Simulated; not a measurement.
# O3TiLa, a composed functional: a self-consistent calculation at fixed positions

Program: an electronic-structure code (development build), plane waves with its own PAW datasets. The cell is strained, with displaced atoms. It was generated, and needn't be a real material.

## Input

Lengths are in Å, energies in eV and positions fractional. Keys for the starting density, mixing and convergence are left out.

```yaml
crystal:
  lattice:
    - [3.986499, -0.063256, 0.031987]
    - [-0.063256, 4.091848, 0.063764]
    - [0.031987, 0.063764, 3.9374]
  atoms:
    - { symbol: O, position: [0.507226, 0.504091, 0.043594], spin: 0.0 }
    - { symbol: O, position: [0.025247, 0.51353, 0.50634], spin: 0.0 }
    - { symbol: O, position: [0.511032, 0.002726, 0.517607], spin: 0.0 }
    - { symbol: Ti, position: [0.491586, 0.506479, 0.49456], spin: 1.0 }
    - { symbol: La, position: [0.004461, 0.980936, 0.004742], spin: 0.0 }
kpoints:
  mp_grid: { grid: [5, 5, 5], shift: [0, 0, 0] }
magnetization:
  spin_polarized: true
scf:
  occupations: { method: gaussian, width: 0.0586 }
hamiltonian:
  pseudopotentials: { kind: paw }
  xc:
    exchange: pbe
    correlation: pbe
    exx: { coeff: 0.348, omega: 0.254 }
basis:
  ecutwfc: 420
```

## Result

- Free energy: -10465.0567 eV per cell, -2093.0113 eV per atom (its zero depends on the PAW datasets)
- Energy extrapolated to zero smearing: -10465.0563 eV per cell
- Valence electrons: 41
- k-points at the start of the run: 63
- Spin: collinear
- Total spin moment of the cell: about 1.0 μB

Electrons near each atom are the smooth valence density's integral over a sphere (radii in Å: O 0.95, Ti 1.40, La 1.40). The spheres may overlap, only waves up to 11 Å⁻¹ are summed, and the values aren't ionic charges. The spin moments are the program's own, from other spheres that don't overlap.

| Atom | Electrons | Spin moment, μB |
|---|---|---|
| O 1 | 5.83 | -0.01 |
| O 2 | 5.80 | 0.02 |
| O 3 | 5.75 | 0.01 |
| Ti 4 | 12.16 | 0.57 |
| La 5 | 7.95 | 0.03 |

Long-wave Fourier components of the smooth valence density, as the integral over the cell of the density times exp(-iG·r), in electrons:

| h k l | d, Å | Re | Im |
|---|---|---|---|
| 0 1 0 | 4.089 | -8.14 | 1.59 |
| 1 0 0 | 3.985 | -8.17 | -0.85 |
| 0 0 1 | 3.936 | -8.38 | -1.10 |
| 1 -1 0 | 2.900 | 6.26 | 0.59 |
| 0 1 1 | 2.882 | 6.50 | 1.64 |
| 1 0 1 | 2.824 | 6.35 | 1.88 |
| 1 1 0 | 2.809 | 6.08 | 1.55 |
| 0 1 -1 | 2.791 | 6.00 | -1.69 |
| 1 0 -1 | 2.777 | 5.95 | -0.17 |
| 1 -1 -1 | 2.346 | 7.62 | 0.42 |
| 1 1 1 | 2.324 | 7.14 | -3.17 |
| 1 -1 1 | 2.323 | 7.36 | -3.26 |
| 1 1 -1 | 2.251 | 7.13 | 0.47 |
| 0 2 0 | 2.044 | 15.8 | -0.84 |

This state isn't known to be the ground state. A hybrid can settle in a wrong state on a partly filled d or f shell, so these values are doubtful.
